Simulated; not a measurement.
# Rb2Pb2Te2S3, a composed functional: a self-consistent calculation at fixed positions

Program: an electronic-structure code (development build), plane waves with its own PAW datasets. The cell is a known structure type with other elements put in, at an estimated volume. It was generated, and needn't be a real material.

## Input

Lengths are in Å, energies in eV and positions fractional. Keys for the starting density, mixing and convergence are left out.

```yaml
crystal:
  lattice:
    - [2.176002, 3.768943, 0.0]
    - [-2.176002, 3.768943, 0.0]
    - [0.0, 0.0, 17.317639]
  atoms:
    - { symbol: Rb, position: [0.0, 0.0, 0.19477] }
    - { symbol: Rb, position: [0.0, 0.0, 0.80523] }
    - { symbol: Pb, position: [0.33333, 0.33334, 0.60123] }
    - { symbol: Pb, position: [0.66667, 0.66666, 0.39877] }
    - { symbol: Te, position: [0.33333, 0.33334, 0.9106] }
    - { symbol: Te, position: [0.66667, 0.66666, 0.0894] }
    - { symbol: S, position: [0.33333, 0.33334, 0.29817] }
    - { symbol: S, position: [0.66667, 0.66666, 0.70183] }
    - { symbol: S, position: [0.0, 0.0, 0.5] }
kpoints:
  mp_grid: { grid: [5, 5, 1], shift: [0.0, 0.0, 0.0] }
magnetization:
  spin_polarized: false
scf:
  occupations: { method: fermi_dirac }
  lower_state_search: "off"
hamiltonian:
  pseudopotentials: { kind: paw }
  xc: { exchange: { rpbe: 0.45, rpw86: 0.55 }, correlation: lda }
basis:
  ecutwfc: 420
```

## Result

- Free energy: -47708.6962 eV per cell, -5300.9662 eV per atom (its zero depends on the PAW datasets)
- Energy extrapolated to zero smearing: -47708.4973 eV per cell
- Valence electrons: 96
- k-points at the start of the run: 5
- Spin: not polarised

Electrons near each atom are the smooth valence density's integral over a sphere (radii in Å: Rb 1.40, Pb 1.40, Te 1.40, S 1.32). The spheres may overlap, only waves up to 11 Å⁻¹ are summed, and the values aren't ionic charges.

| Atom | Electrons |
|---|---|
| Rb 1 | 7.60 |
| Rb 2 | 7.60 |
| Pb 3 | 11.80 |
| Pb 4 | 11.80 |
| Te 5 | 14.02 |
| Te 6 | 14.02 |
| S 7 | 5.25 |
| S 8 | 5.25 |
| S 9 | 5.25 |

Long-wave Fourier components of the smooth valence density, as its integral over the cell times exp(-iG·r), in electrons:

| h k l | d, Å | Re | Im |
|---|---|---|---|
| 0 0 1 | 17.318 | 1.18 | 0.00 |
| 0 0 2 | 8.659 | 4.45 | 0.00 |
| 0 0 3 | 5.772 | -4.69 | 0.00 |
| 0 0 4 | 4.329 | -22.2 | 0.00 |
| 1 0 0 | 3.769 | -9.52 | 0.00 |
| 0 1 0 | 3.769 | -9.52 | 0.00 |
| 1 1 0 | 3.769 | -9.52 | 0.00 |
| 1 0 1 | 3.683 | 12.2 | 0.00 |
| 1 0 -1 | 3.683 | -14.4 | 0.00 |
| 0 1 1 | 3.683 | 12.2 | 0.00 |
| 0 1 -1 | 3.683 | -14.4 | 0.00 |
| 1 1 1 | 3.683 | -14.4 | 0.00 |
| 1 1 -1 | 3.683 | 12.2 | 0.00 |
| 0 0 5 | 3.463 | -3.28 | 0.00 |

This state isn't known to be the ground state.
